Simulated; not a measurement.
# Er4Co12, a composed functional: a self-consistent calculation at fixed positions

Program: an electronic-structure code (development build), plane waves with its own PAW datasets. The cell is a known structure type with other elements put in, at an estimated volume. It was generated, and needn't be a real material.

## Input

Lengths are in Å, energies in eV and positions fractional. Keys for the starting density, mixing and convergence are left out.

```yaml
crystal:
  lattice:
    - [2.773475, 4.803799, 0.0]
    - [-2.773475, 4.803799, 0.0]
    - [0.0, 0.0, 9.268954]
  atoms:
    - { symbol: Er, position: [0.3333, 0.3334, 0.25] }
    - { symbol: Er, position: [0.6666, 0.6667, 0.75] }
    - { symbol: Er, position: [0.0, 0.0, 0.0] }
    - { symbol: Er, position: [0.0, 0.0, 0.5] }
    - { symbol: Co, position: [0.5, 0.5, 0.0] }
    - { symbol: Co, position: [0.5, 0.0, 0.5] }
    - { symbol: Co, position: [0.0, 0.5, 0.0] }
    - { symbol: Co, position: [0.5, 0.5, 0.5] }
    - { symbol: Co, position: [0.5, 0.0, 0.0] }
    - { symbol: Co, position: [0.0, 0.5, 0.5] }
    - { symbol: Co, position: [0.833, 0.833, 0.25] }
    - { symbol: Co, position: [0.167, 0.666, 0.75] }
    - { symbol: Co, position: [0.334, 0.833, 0.25] }
    - { symbol: Co, position: [0.167, 0.167, 0.75] }
    - { symbol: Co, position: [0.833, 0.334, 0.25] }
    - { symbol: Co, position: [0.666, 0.167, 0.75] }
kpoints:
  mp_grid: { grid: [4, 4, 2], shift: [0.0, 0.0, 0.0] }
magnetization:
  spin_polarized: false
scf:
  occupations: { method: fermi_dirac, width: 0.0396 }
  lower_state_search: "off"
hamiltonian:
  pseudopotentials: { kind: paw }
  xc: { exchange: pbe, correlation: pbe }
basis:
  ecutwfc: 420
```

## Result

- Free energy: -109850.0683 eV per cell, -6865.6293 eV per atom (its zero depends on the PAW datasets)
- Energy extrapolated to zero smearing: -109849.7404 eV per cell
- Valence electrons: 292
- k-points at the start of the run: 14
- Spin: not polarised

Electrons near each atom are the smooth valence density's integral over a sphere (radii in Å: Er 1.40, Co 1.39). The spheres may overlap, only waves up to 11 Å⁻¹ are summed, and the values aren't ionic charges.

| Atom | Electrons |
|---|---|
| Er 1 | 20.23 |
| Er 2 | 20.23 |
| Er 3 | 20.24 |
| Er 4 | 20.24 |
| Co 5 | 16.45 |
| Co 6 | 16.45 |
| Co 7 | 16.45 |
| Co 8 | 16.45 |
| Co 9 | 16.45 |
| Co 10 | 16.45 |
| Co 11 | 16.42 |
| Co 12 | 16.42 |
| Co 13 | 16.42 |
| Co 14 | 16.42 |
| Co 15 | 16.42 |
| Co 16 | 16.42 |

Long-wave Fourier components of the smooth valence density, as the integral over the cell of the density times exp(-iG·r), in electrons:

| h k l | d, Å | Re | Im |
|---|---|---|---|
| 0 1 0 | 4.804 | 3.11 | 0.01 |
| 1 0 0 | 4.804 | 3.11 | -0.01 |
| 1 1 0 | 4.804 | 3.12 | 0.00 |
| 0 1 1 | 4.265 | -5.06 | 0.01 |
| 0 1 -1 | 4.265 | 5.06 | -0.01 |
| 1 0 1 | 4.265 | -5.06 | -0.01 |
| 1 0 -1 | 4.265 | 5.06 | 0.01 |
| 1 1 1 | 4.265 | 5.06 | 0.00 |
| 1 1 -1 | 4.265 | -5.06 | 0.00 |
| 0 1 2 | 3.335 | 6.95 | 0.00 |
| 0 1 -2 | 3.335 | 6.95 | 0.00 |
| 1 0 2 | 3.335 | 6.95 | 0.00 |
| 1 0 -2 | 3.335 | 6.95 | 0.00 |
| 1 1 2 | 3.335 | 6.94 | 0.00 |

This state isn't known to be the ground state. Spin polarisation was switched off, and a magnetic state may lie much lower.
